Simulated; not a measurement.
# Si6Tb10, a composed functional: a self-consistent calculation at fixed positions

Program: an electronic-structure code (development build), plane waves with its own PAW datasets. The cell is a slab in vacuum. It was generated, and needn't be a real material.

## Input

Lengths are in Å, energies in eV and positions fractional. Keys for the starting density, mixing and convergence are left out.

```yaml
crystal:
  lattice:
    - [7.882628, 0.0, 0.0]
    - [4.431908, 7.819444, 0.0]
    - [0.0, 0.0, 23.28627614]
  atoms:
    - { symbol: Si, position: [0.021036, 0.91081, 0.58458134] }
    - { symbol: Si, position: [0.662095, 0.649677, 0.45150213] }
    - { symbol: Si, position: [0.246667, 0.241816, 0.48666784] }
    - { symbol: Si, position: [0.816759, 0.497192, 0.63497813] }
    - { symbol: Si, position: [0.409075, 0.379178, 0.54857441] }
    - { symbol: Si, position: [0.82474, 0.106067, 0.40096005] }
    - { symbol: Tb, position: [0.846172, 0.271072, 0.51625832] }
    - { symbol: Tb, position: [0.495433, 0.016137, 0.3739662] }
    - { symbol: Tb, position: [0.217532, 0.896653, 0.46746883] }
    - { symbol: Tb, position: [0.205916, 0.134788, 0.60565837] }
    - { symbol: Tb, position: [0.947593, 0.744296, 0.36502187] }
    - { symbol: Tb, position: [0.660169, 0.976876, 0.51454259] }
    - { symbol: Tb, position: [0.491389, 0.394071, 0.42902827] }
    - { symbol: Tb, position: [0.481592, 0.660238, 0.56615195] }
    - { symbol: Tb, position: [0.000531, 0.585095, 0.5254762] }
    - { symbol: Tb, position: [0.995507, 0.356172, 0.38676648] }
kpoints:
  mp_grid: { grid: [3, 3, 1], shift: [0.5, 0.0, 0.0] }
magnetization:
  spin_polarized: false
scf:
  occupations: { method: fermi_dirac, width: 0.0519 }
  lower_state_search: "off"
hamiltonian:
  pseudopotentials: { kind: paw }
  xc: { exchange: b88, correlation: pbe }
efield:
  axis: 3
  dipole_correction: true
basis:
  ecutwfc: 420
```

## Result

- Free energy: -103516.5733 eV per cell, -6469.7858 eV per atom (its zero depends on the PAW datasets)
- Energy extrapolated to zero smearing: -103515.5129 eV per cell
- Valence electrons: 214
- k-points at the start of the run: 5
- Spin: not polarised

Electrons near each atom are the smooth valence density's integral over a sphere (radii in Å: Si 1.40, Tb 1.40). The spheres may overlap, only waves up to 11 Å⁻¹ are summed, and the values aren't ionic charges.

| Atom | Electrons |
|---|---|
| Si 1 | 3.01 |
| Si 2 | 3.16 |
| Si 3 | 3.32 |
| Si 4 | 2.90 |
| Si 5 | 3.19 |
| Si 6 | 3.21 |
| Tb 7 | 16.90 |
| Tb 8 | 16.87 |
| Tb 9 | 16.86 |
| Tb 10 | 16.83 |
| Tb 11 | 16.86 |
| Tb 12 | 16.85 |
| Tb 13 | 16.91 |
| Tb 14 | 16.91 |
| Tb 15 | 16.88 |
| Tb 16 | 16.87 |

Long-wave Fourier components of the smooth valence density, as its integral over the cell times exp(-iG·r), in electrons:

| h k l | d, Å | Re | Im |
|---|---|---|---|
| 0 0 1 | 23.286 | -184 | -23.5 |
| 0 0 2 | 11.643 | 111 | 29.1 |
| 0 1 0 | 7.819 | 5.88 | -5.84 |
| 0 0 3 | 7.762 | -33.0 | -12.1 |
| 0 1 1 | 7.413 | -2.15 | 2.95 |
| 0 1 -1 | 7.413 | -5.17 | 7.70 |
| 1 1 0 | 7.212 | -17.9 | -14.1 |
| 1 1 1 | 6.889 | 28.7 | 24.2 |
| 1 1 -1 | 6.889 | -10.2 | 1.37 |
| 1 0 0 | 6.858 | 9.60 | 1.46 |
| 1 0 1 | 6.578 | 3.06 | -5.70 |
| 1 0 -1 | 6.578 | -14.8 | 2.02 |
| 0 1 2 | 6.491 | 0.11 | -0.80 |
| 0 1 -2 | 6.491 | -2.63 | -5.39 |

This state isn't known to be the ground state.
